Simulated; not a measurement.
# B2N2Ce3Ni2, PBE: a self-consistent calculation at fixed positions

Program: an electronic-structure code (development build), plane waves with its own PAW datasets. The cell is a crystal's, with a point defect. It was generated, and needn't be a real material.

## Input

Lengths are in Å, energies in eV and positions fractional. Keys for the starting density, mixing and convergence are left out.

```yaml
crystal:
  lattice:
    - [-0.034381, 3.577297, -0.00866]
    - [3.454998, -0.034381, -0.028377]
    - [1.790657, 1.795979, -10.62915]
  atoms:
    - { symbol: B, position: [0.206678, 0.200941, 0.608286] }
    - { symbol: B, position: [0.804237, 0.796658, 0.394979] }
    - { symbol: "N", position: [0.108368, 0.097531, 0.776264] }
    - { symbol: "N", position: [0.875667, 0.894752, 0.224855] }
    - { symbol: Ce, position: [0.373401, 0.380937, 0.253647] }
    - { symbol: Ce, position: [0.626241, 0.629378, 0.74327] }
    - { symbol: Ce, position: [0.002425, 0.989819, 0.993659] }
    - { symbol: Ni, position: [0.249667, 0.769248, 0.496768] }
    - { symbol: Ni, position: [0.733944, 0.262228, 0.501014] }
kpoints:
  mp_grid: { grid: [5, 5, 2], shift: [0.5, 0.0, 0.0] }
magnetization:
  spin_polarized: false
scf:
  occupations: { method: fermi_dirac }
  lower_state_search: "off"
hamiltonian:
  pseudopotentials: { kind: paw }
  xc: pbe
total_charge: -2
basis:
  ecutwfc: 420
```

## Result

- Free energy: -32462.5530 eV per cell, -3606.9503 eV per atom (its zero depends on the PAW datasets)
- Energy extrapolated to zero smearing: -32462.3147 eV per cell
- Valence electrons: 90
- k-points at the start of the run: 26
- Spin: not polarised

Electrons near each atom are the smooth valence density's integral over a sphere (radii in Å: B 1.15, N 1.02, Ce 1.40, Ni 1.38). The spheres may overlap, only waves up to 11 Å⁻¹ are summed, and the values aren't ionic charges.

| Atom | Electrons |
|---|---|
| B 1 | 3.07 |
| B 2 | 3.08 |
| N 3 | 4.96 |
| N 4 | 4.92 |
| Ce 5 | 9.65 |
| Ce 6 | 9.67 |
| Ce 7 | 9.68 |
| Ni 8 | 18.40 |
| Ni 9 | 18.43 |

Long-wave Fourier components of the smooth valence density, as its integral over the cell times exp(-iG·r), in electrons:

| h k l | d, Å | Re | Im |
|---|---|---|---|
| 0 0 1 | 10.610 | -27.7 | 0.23 |
| 0 0 2 | 5.305 | 16.7 | 0.85 |
| 0 0 3 | 3.537 | -24.3 | 0.15 |
| 1 0 1 | 3.530 | 5.94 | 0.34 |
| 1 0 0 | 3.524 | 2.85 | 0.08 |
| 0 1 1 | 3.418 | 4.21 | 0.88 |
| 0 1 0 | 3.401 | 5.20 | 0.71 |
| 1 0 2 | 3.198 | 5.96 | 0.43 |
| 1 0 -1 | 3.186 | 7.97 | -0.40 |
| 0 1 2 | 3.123 | 5.61 | 0.56 |
| 0 1 -1 | 3.085 | 5.30 | -0.21 |
| 1 0 3 | 2.742 | 5.33 | 0.17 |
| 1 0 -2 | 2.728 | 3.26 | -0.91 |
| 0 1 3 | 2.700 | 5.40 | 0.50 |

This state isn't known to be the ground state.
